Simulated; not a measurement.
# Lu2Ni4, r2SCAN: a self-consistent calculation at fixed positions

Program: an electronic-structure code (development build), plane waves with its own PAW datasets. The cell matches entry 1522270 of the Crystallography Open Database, at 1.028 times its volume per atom.

## Input

Lengths are in Å, energies in eV and positions fractional. Keys for the starting density, mixing and convergence are left out.

```yaml
crystal:
  lattice:
    - [0.0, 3.574782, 3.574782]
    - [3.574782, 0.0, 3.574782]
    - [3.574782, 3.574782, 0.0]
  atoms:
    - { symbol: Lu, position: [0.0, 0.0, 0.0] }
    - { symbol: Lu, position: [0.25, 0.25, 0.25] }
    - { symbol: Ni, position: [0.625, 0.625, 0.625] }
    - { symbol: Ni, position: [0.125, 0.625, 0.625] }
    - { symbol: Ni, position: [0.625, 0.625, 0.125] }
    - { symbol: Ni, position: [0.625, 0.125, 0.625] }
kpoints:
  mp_grid: { grid: [4, 4, 4], shift: [0.0, 0.0, 0.0] }
magnetization:
  spin_polarized: false
scf:
  occupations: { method: methfessel_paxton, width: 0.2888 }
  lower_state_search: "off"
hamiltonian:
  pseudopotentials: { kind: paw }
  xc: r2scan
basis:
  ecutwfc: 500
```

## Result

- Free energy: -52871.2853 eV per cell, -8811.8809 eV per atom (its zero depends on the PAW datasets)
- Energy extrapolated to zero smearing: -52871.2891 eV per cell
- Valence electrons: 122
- k-points at the start of the run: 8
- Spin: not polarised

Electrons near each atom are the smooth valence density's integral over a sphere (radii in Å: Lu 1.40, Ni 1.38). The spheres may overlap, only waves up to 11 Å⁻¹ are summed, and the values aren't ionic charges.

| Atom | Electrons |
|---|---|
| Lu 1 | 22.97 |
| Lu 2 | 22.97 |
| Ni 3 | 17.79 |
| Ni 4 | 17.79 |
| Ni 5 | 17.79 |
| Ni 6 | 17.79 |

Long-wave Fourier components of the smooth valence density, as its integral over the cell times exp(-iG·r), in electrons:

| h k l | d, Å | Re | Im |
|---|---|---|---|
| 0 0 1 | 4.128 | -1.82 | 1.82 |
| 0 1 0 | 4.128 | -1.82 | 1.82 |
| 1 0 0 | 4.128 | -1.82 | 1.82 |
| 1 1 1 | 4.128 | -1.82 | -1.82 |
| 0 1 -1 | 2.528 | 30.7 | 0.00 |
| 1 0 -1 | 2.528 | 30.7 | 0.00 |
| 1 1 2 | 2.528 | 30.7 | 0.00 |
| 1 2 1 | 2.528 | 30.7 | 0.00 |
| 1 -1 0 | 2.528 | 30.7 | 0.00 |
| 2 1 1 | 2.528 | 30.7 | 0.00 |
| 0 1 2 | 2.156 | 29.2 | 29.2 |
| 0 2 1 | 2.156 | 29.2 | 29.2 |
| 1 0 2 | 2.156 | 29.2 | 29.2 |
| 1 1 -1 | 2.156 | 29.2 | -29.2 |

This state isn't known to be the ground state.
